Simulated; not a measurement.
# KCd4P3, PBE: a self-consistent calculation at fixed positions

Program: an electronic-structure code (development build), plane waves with its own PAW datasets. The cell matches entry 4326069 of the Crystallography Open Database, at 1.036 times its volume per atom.

## Input

Lengths are in Å, energies in eV and positions fractional. Keys for the starting density, mixing and convergence are left out.

```yaml
crystal:
  lattice:
    - [4.405615, 0.0, 0.0]
    - [-2.202808, 3.81538, 0.0]
    - [-2.202808, 1.271793, 11.935124]
  atoms:
    - { symbol: K, position: [0.5, 0.5, 0.5] }
    - { symbol: Cd, position: [0.09027, 0.90973, 0.27081] }
    - { symbol: Cd, position: [0.90973, 0.09027, 0.72919] }
    - { symbol: Cd, position: [0.30177, 0.69823, 0.90531] }
    - { symbol: Cd, position: [0.69823, 0.30177, 0.09469] }
    - { symbol: P, position: [0.22904, 0.77096, 0.68712] }
    - { symbol: P, position: [0.77096, 0.22904, 0.31288] }
    - { symbol: P, position: [0.0, 0.0, 0.0] }
kpoints:
  mp_grid: { grid: [5, 5, 2], shift: [0.0, 0.0, 0.0] }
magnetization:
  spin_polarized: false
scf:
  occupations: { method: gaussian, width: 0.0716 }
  lower_state_search: "off"
hamiltonian:
  pseudopotentials: { kind: paw }
  xc: pbe
basis:
  ecutwfc: 420
```

## Result

- Free energy: -36824.3035 eV per cell, -4603.0379 eV per atom (its zero depends on the PAW datasets)
- Energy extrapolated to zero smearing: -36824.3024 eV per cell
- Valence electrons: 104
- k-points at the start of the run: 18
- Spin: not polarised

Electrons near each atom are the smooth valence density's integral over a sphere (radii in Å: K 1.40, Cd 1.40, P 1.39). The spheres may overlap, only waves up to 11 Å⁻¹ are summed, and the values aren't ionic charges.

| Atom | Electrons |
|---|---|
| K 1 | 7.84 |
| Cd 2 | 18.76 |
| Cd 3 | 18.76 |
| Cd 4 | 18.69 |
| Cd 5 | 18.69 |
| P 6 | 4.48 |
| P 7 | 4.48 |
| P 8 | 4.38 |

Long-wave Fourier components of the smooth valence density, as its integral over the cell times exp(-iG·r), in electrons:

| h k l | d, Å | Re | Im |
|---|---|---|---|
| 0 0 1 | 11.935 | 19.6 | 0.00 |
| 0 0 2 | 5.968 | -15.4 | 0.00 |
| 0 0 3 | 3.978 | 7.44 | 0.00 |
| 0 1 0 | 3.794 | 13.5 | 0.00 |
| 1 0 0 | 3.794 | 13.5 | 0.00 |
| 1 -1 -1 | 3.794 | 13.5 | 0.00 |
| 0 1 1 | 3.732 | -7.88 | 0.00 |
| 1 0 -1 | 3.732 | -7.88 | 0.00 |
| 1 -1 0 | 3.732 | -7.88 | 0.00 |
| 0 1 -1 | 3.510 | 1.28 | 0.00 |
| 1 -1 -2 | 3.510 | 1.28 | 0.00 |
| 1 0 1 | 3.510 | 1.28 | 0.00 |
| 0 1 2 | 3.367 | -56.8 | 0.00 |
| 1 0 -2 | 3.367 | -56.8 | 0.00 |

This state isn't known to be the ground state.
